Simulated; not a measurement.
# Sc2P2O8, PBEsol: a self-consistent calculation at fixed positions

Program: an electronic-structure code (development build), plane waves with its own PAW datasets. The cell is strained, with displaced atoms. It was generated, and needn't be a real material.

## Input

Lengths are in Å, energies in eV and positions fractional. Keys for the starting density, mixing and convergence are left out.

```yaml
crystal:
  lattice:
    - [-3.300609, 3.281397, 2.892268]
    - [3.286016, -3.276143, 2.869745]
    - [3.296004, 3.271539, -2.886306]
  atoms:
    - { symbol: Sc, position: [0.844885, 0.128796, 0.795077] }
    - { symbol: Sc, position: [0.156159, 0.921779, 0.254304] }
    - { symbol: P, position: [0.630531, 0.357871, 0.224824] }
    - { symbol: P, position: [0.36394, 0.640403, 0.74507] }
    - { symbol: O, position: [0.275011, 0.179065, 0.073967] }
    - { symbol: O, position: [0.148739, 0.650019, 0.916525] }
    - { symbol: O, position: [0.627694, 0.203021, 0.439626] }
    - { symbol: O, position: [0.205624, 0.292996, 0.610109] }
    - { symbol: O, position: [0.725597, 0.808738, 0.925352] }
    - { symbol: O, position: [0.800653, 0.687159, 0.412907] }
    - { symbol: O, position: [0.371651, 0.784672, 0.558334] }
    - { symbol: O, position: [0.802469, 0.326587, 0.104567] }
kpoints:
  mp_grid: { grid: [4, 4, 4], shift: [0.5, 0.5, 0.5] }
magnetization:
  spin_polarized: false
scf:
  occupations: { method: fermi_dirac }
  lower_state_search: "off"
hamiltonian:
  pseudopotentials: { kind: paw }
  xc: pbesol
basis:
  ecutwfc: 420
```

## Result

- Free energy: -10200.5925 eV per cell, -850.0494 eV per atom (its zero depends on the PAW datasets)
- Energy extrapolated to zero smearing: -10200.5925 eV per cell
- Valence electrons: 80
- k-points at the start of the run: 32
- Spin: not polarised

Electrons near each atom are the smooth valence density's integral over a sphere (radii in Å: Sc 1.40, P 1.39, O 0.95). The spheres may overlap, only waves up to 11 Å⁻¹ are summed, and the values aren't ionic charges.

| Atom | Electrons |
|---|---|
| Sc 1 | 10.22 |
| Sc 2 | 10.21 |
| P 3 | 11.15 |
| P 4 | 9.48 |
| O 5 | 5.98 |
| O 6 | 5.78 |
| O 7 | 5.88 |
| O 8 | 5.91 |
| O 9 | 5.91 |
| O 10 | 5.98 |
| O 11 | 6.03 |
| O 12 | 6.22 |

Long-wave Fourier components of the smooth valence density, as the integral over the cell of the density times exp(-iG·r), in electrons:

| h k l | d, Å | Re | Im |
|---|---|---|---|
| 1 -1 0 | 4.647 | -4.14 | -1.81 |
| 0 0 1 | 4.641 | 2.09 | -0.35 |
| 1 0 -1 | 4.346 | 7.63 | 1.60 |
| 1 0 0 | 4.331 | 4.23 | 0.67 |
| 0 1 0 | 4.325 | 6.94 | -2.36 |
| 0 1 -1 | 4.323 | 2.79 | -0.26 |
| 1 -1 -1 | 3.291 | 24.6 | 1.92 |
| 1 -1 1 | 3.276 | -23.7 | 0.66 |
| 1 1 -1 | 2.881 | 6.71 | 2.65 |
| 2 -1 -1 | 2.626 | -12.2 | 2.44 |
| 1 0 -2 | 2.622 | 6.48 | -1.90 |
| 2 -1 0 | 2.619 | -1.89 | -2.98 |
| 1 -2 0 | 2.615 | 1.83 | -1.95 |
| 0 1 1 | 2.614 | -0.33 | -3.00 |

This state isn't known to be the ground state.
